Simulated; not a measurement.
# Cu4K4O8, RPBE: a self-consistent calculation at fixed positions

Program: an electronic-structure code (development build), plane waves with its own PAW datasets. The cell is a slab in vacuum. It was generated, and needn't be a real material.

## Input

Lengths are in Å, energies in eV and positions fractional. Keys for the starting density, mixing and convergence are left out.

```yaml
crystal:
  lattice:
    - [6.150243, 0.0, 0.0]
    - [1.557277, -4.206019, 0.0]
    - [0.0, 0.0, 22.347689]
  atoms:
    - { symbol: Cu, position: [0.996776, 0.004416, 0.029868], spin: 1.0 }
    - { symbol: Cu, position: [0.998607, 0.991009, 0.277835], spin: 1.0 }
    - { symbol: Cu, position: [0.009924, 0.979319, 0.151426], spin: 1.0 }
    - { symbol: Cu, position: [0.033592, 0.948884, 0.39234], spin: 1.0 }
    - { symbol: K, position: [0.422053, 0.282725, 0.031632], spin: 0.0 }
    - { symbol: K, position: [0.40303, 0.268683, 0.277869], spin: 0.0 }
    - { symbol: K, position: [0.62113, 0.675602, 0.147922], spin: 0.0 }
    - { symbol: K, position: [0.635108, 0.652821, 0.396533], spin: 0.0 }
    - { symbol: O, position: [0.774509, 0.124208, 0.093999], spin: 0.0 }
    - { symbol: O, position: [0.806068, 0.076272, 0.335129], spin: 0.0 }
    - { symbol: O, position: [0.212558, 0.877262, 0.212214], spin: 0.0 }
    - { symbol: O, position: [0.248261, 0.841471, 0.454968], spin: 0.0 }
    - { symbol: O, position: [0.21914, 0.876942, 0.089272], spin: 0.0 }
    - { symbol: O, position: [0.233422, 0.854164, 0.338249], spin: 0.0 }
    - { symbol: O, position: [0.814526, 0.071091, 0.212999], spin: 0.0 }
    - { symbol: O, position: [0.820081, 0.039035, 0.456347], spin: 0.0 }
kpoints:
  mp_grid: { grid: [3, 4, 1], shift: [0.0, 0.5, 0.0] }
magnetization:
  spin_polarized: true
scf:
  occupations: { method: fermi_dirac }
hamiltonian:
  pseudopotentials: { kind: paw }
  xc: rpbe
basis:
  ecutwfc: 420
```

## Result

- Free energy: -37233.5420 eV per cell, -2327.0964 eV per atom (its zero depends on the PAW datasets)
- Energy extrapolated to zero smearing: -37233.4576 eV per cell
- Valence electrons: 160
- k-points at the start of the run: 6
- Spin: collinear
- Total spin moment of the cell: about 1.9 μB

Electrons near each atom are the smooth valence density's integral over a sphere (radii in Å: Cu 1.40, K 1.40, O 0.95). The spheres may overlap, only waves up to 11 Å⁻¹ are summed, and the values aren't ionic charges. The spin moments are the program's own, from other spheres that don't overlap.

| Atom | Electrons | Spin moment, μB |
|---|---|---|
| Cu 1 | 18.77 | 0.00 |
| Cu 2 | 20.05 | 0.01 |
| Cu 3 | 19.95 | 0.00 |
| Cu 4 | 20.15 | 0.06 |
| K 5 | 7.87 | 0.00 |
| K 6 | 7.85 | 0.00 |
| K 7 | 7.88 | 0.00 |
| K 8 | 7.87 | 0.01 |
| O 9 | 5.62 | 0.00 |
| O 10 | 5.73 | 0.00 |
| O 11 | 5.62 | 0.01 |
| O 12 | 5.33 | 0.78 |
| O 13 | 5.63 | 0.00 |
| O 14 | 5.73 | 0.00 |
| O 15 | 5.67 | 0.01 |
| O 16 | 5.34 | 0.74 |

Long-wave Fourier components of the smooth valence density, as its integral over the cell times exp(-iG·r), in electrons:

| h k l | d, Å | Re | Im |
|---|---|---|---|
| 0 0 1 | 22.348 | 11.9 | -104 |
| 0 0 2 | 11.174 | -3.60 | 0.02 |
| 0 0 3 | 7.449 | 15.3 | -35.0 |
| 1 0 0 | 5.768 | 56.8 | -2.38 |
| 0 0 4 | 5.587 | -7.37 | -6.06 |
| 1 0 1 | 5.585 | 4.30 | -38.6 |
| 1 0 -1 | 5.585 | 6.07 | 36.8 |
| 1 0 2 | 5.125 | -0.48 | 0.76 |
| 1 0 -2 | 5.125 | -6.31 | -0.65 |
| 1 0 3 | 4.560 | 11.3 | -17.9 |
| 1 0 -3 | 4.560 | 3.50 | 2.90 |
| 0 0 5 | 4.470 | 11.7 | -13.6 |
| 0 1 0 | 4.206 | 87.1 | 12.2 |
| 1 1 0 | 4.154 | 89.3 | 6.02 |

This state isn't known to be the ground state.
